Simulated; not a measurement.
# Ni2Cr4O8, r2SCAN: a self-consistent calculation at fixed positions

Program: an electronic-structure code (development build), plane waves with its own PAW datasets. The cell matches entry 1011030 of the Crystallography Open Database, at 1.033 times its volume per atom.

## Input

Lengths are in Å, energies in eV and positions fractional. Keys for the starting density, mixing and convergence are left out.

```yaml
crystal:
  lattice:
    - [0.0, 4.19467779, 4.19467779]
    - [4.19467779, 0.0, 4.19467779]
    - [4.19467779, 4.19467779, 0.0]
  atoms:
    - { symbol: Ni, position: [0.0, 0.0, 0.0], spin: 2.0 }
    - { symbol: Ni, position: [0.25, 0.25, 0.25], spin: 2.0 }
    - { symbol: Cr, position: [0.625, 0.625, 0.625], spin: 3.0 }
    - { symbol: Cr, position: [0.125, 0.625, 0.625], spin: 3.0 }
    - { symbol: Cr, position: [0.625, 0.625, 0.125], spin: 3.0 }
    - { symbol: Cr, position: [0.625, 0.125, 0.625], spin: 3.0 }
    - { symbol: O, position: [0.375, 0.375, 0.375] }
    - { symbol: O, position: [0.375, 0.875, 0.875] }
    - { symbol: O, position: [0.375, 0.375, 0.875] }
    - { symbol: O, position: [0.875, 0.375, 0.875] }
    - { symbol: O, position: [0.875, 0.375, 0.375] }
    - { symbol: O, position: [0.875, 0.875, 0.875] }
    - { symbol: O, position: [0.375, 0.875, 0.375] }
    - { symbol: O, position: [0.875, 0.875, 0.375] }
kpoints:
  mp_grid: { grid: [4, 4, 4], shift: [0.0, 0.0, 0.0] }
magnetization:
  spin_polarized: true
scf:
  occupations: { method: fermi_dirac }
hamiltonian:
  pseudopotentials: { kind: paw }
  xc: r2scan
basis:
  ecutwfc: 500
```

## Result

- Free energy: -29774.8799 eV per cell, -2126.7771 eV per atom (its zero depends on the PAW datasets)
- Energy extrapolated to zero smearing: -29774.8738 eV per cell
- Valence electrons: 140
- k-points at the start of the run: 36 (the crystal's symmetry wasn't imposed)
- Spin: collinear
- Total spin moment of the cell: about 2.0 μB

Electrons near each atom are the smooth valence density's integral over a sphere (radii in Å: Ni 1.38, Cr 1.40, O 0.95). The spheres may overlap, only waves up to 11 Å⁻¹ are summed, and the values aren't ionic charges. The spin moments are the program's own, from other spheres that don't overlap.

| Atom | Electrons | Spin moment, μB |
|---|---|---|
| Ni 1 | 18.65 | -1.53 |
| Ni 2 | 18.64 | -1.54 |
| Cr 3 | 13.43 | 2.52 |
| Cr 4 | 13.44 | 2.55 |
| Cr 5 | 13.42 | -2.53 |
| Cr 6 | 13.44 | 2.55 |
| O 7 | 5.75 | -0.07 |
| O 8 | 5.75 | -0.06 |
| O 9 | 5.75 | -0.05 |
| O 10 | 5.75 | -0.06 |
| O 11 | 5.75 | -0.07 |
| O 12 | 5.75 | -0.05 |
| O 13 | 5.75 | -0.07 |
| O 14 | 5.75 | -0.07 |

Long-wave Fourier components of the smooth valence density, as its integral over the cell times exp(-iG·r), in electrons:

| h k l | d, Å | Re | Im |
|---|---|---|---|
| 0 0 1 | 4.844 | -0.63 | 0.62 |
| 0 1 0 | 4.844 | -0.58 | 0.58 |
| 1 0 0 | 4.844 | -0.58 | 0.58 |
| 1 1 1 | 4.844 | -0.60 | -0.63 |
| 1 1 0 | 4.195 | 0.00 | -0.03 |
| 0 1 -1 | 2.966 | 26.7 | 0.03 |
| 1 0 -1 | 2.966 | 26.7 | 0.03 |
| 1 1 2 | 2.966 | 26.6 | -0.07 |
| 1 2 1 | 2.966 | 26.7 | -0.04 |
| 1 -1 0 | 2.966 | 26.7 | 0.00 |
| 2 1 1 | 2.966 | 26.6 | -0.04 |
| 0 1 2 | 2.530 | 24.0 | 23.9 |
| 0 2 1 | 2.530 | 24.0 | 24.0 |
| 1 0 2 | 2.530 | 24.0 | 23.9 |

This state isn't known to be the ground state.
